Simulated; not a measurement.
# PdH3Eu, PBE: a self-consistent calculation at fixed positions

Program: an electronic-structure code (development build), plane waves with its own PAW datasets. The cell is strained, with displaced atoms. It was generated, and needn't be a real material.

## Input

Lengths are in Å, energies in eV and positions fractional. Keys for the starting density, mixing and convergence are left out.

```yaml
crystal:
  lattice:
    - [3.713025, -0.048481, 0.041863]
    - [-0.048481, 3.846041, -0.033314]
    - [0.041863, -0.033314, 3.785128]
  atoms:
    - { symbol: Pd, position: [0.01643, 0.001377, 0.990019] }
    - { symbol: H, position: [0.504732, 0.993282, 0.002423] }
    - { symbol: H, position: [5.9e-05, 0.500736, 0.00645] }
    - { symbol: H, position: [0.998421, 0.002103, 0.484125] }
    - { symbol: Eu, position: [0.49217, 0.506997, 0.499572] }
kpoints:
  mp_grid: { grid: [5, 5, 5], shift: [0.0, 0.5, 0.0] }
magnetization:
  spin_polarized: false
scf:
  occupations: { method: fermi_dirac }
  lower_state_search: "off"
hamiltonian:
  pseudopotentials: { kind: paw }
  xc: pbe
basis:
  ecutwfc: 420
```

## Result

- Free energy: -15782.8175 eV per cell, -3156.5635 eV per atom (its zero depends on the PAW datasets)
- Energy extrapolated to zero smearing: -15782.4099 eV per cell
- Valence electrons: 38
- k-points at the start of the run: 63
- Spin: not polarised

Electrons near each atom are the smooth valence density's integral over a sphere (radii in Å: Pd 1.40, H 0.66, Eu 1.40). The spheres may overlap, only waves up to 11 Å⁻¹ are summed, and the values aren't ionic charges.

| Atom | Electrons |
|---|---|
| Pd 1 | 17.53 |
| H 2 | 0.65 |
| H 3 | 0.64 |
| H 4 | 0.64 |
| Eu 5 | 14.75 |

Long-wave Fourier components of the smooth valence density, as its integral over the cell times exp(-iG·r), in electrons:

| h k l | d, Å | Re | Im |
|---|---|---|---|
| 0 1 0 | 3.845 | 2.87 | 0.42 |
| 0 0 1 | 3.784 | 2.83 | 0.70 |
| 1 0 0 | 3.711 | 2.80 | -1.93 |
| 0 1 -1 | 2.720 | 18.8 | -1.09 |
| 1 -1 0 | 2.705 | 18.7 | -0.14 |
| 1 0 1 | 2.679 | 18.6 | -0.05 |
| 0 1 1 | 2.674 | 18.5 | 0.21 |
| 1 1 0 | 2.637 | 18.2 | -1.13 |
| 1 0 -1 | 2.621 | 18.0 | -1.23 |
| 1 -1 1 | 2.230 | 0.08 | -0.95 |
| 1 -1 -1 | 2.172 | -0.02 | -1.86 |
| 1 1 1 | 2.167 | 0.05 | -0.49 |
| 1 1 -1 | 2.159 | -0.06 | -1.43 |
| 0 2 0 | 1.922 | 13.6 | -0.58 |

This state isn't known to be the ground state.
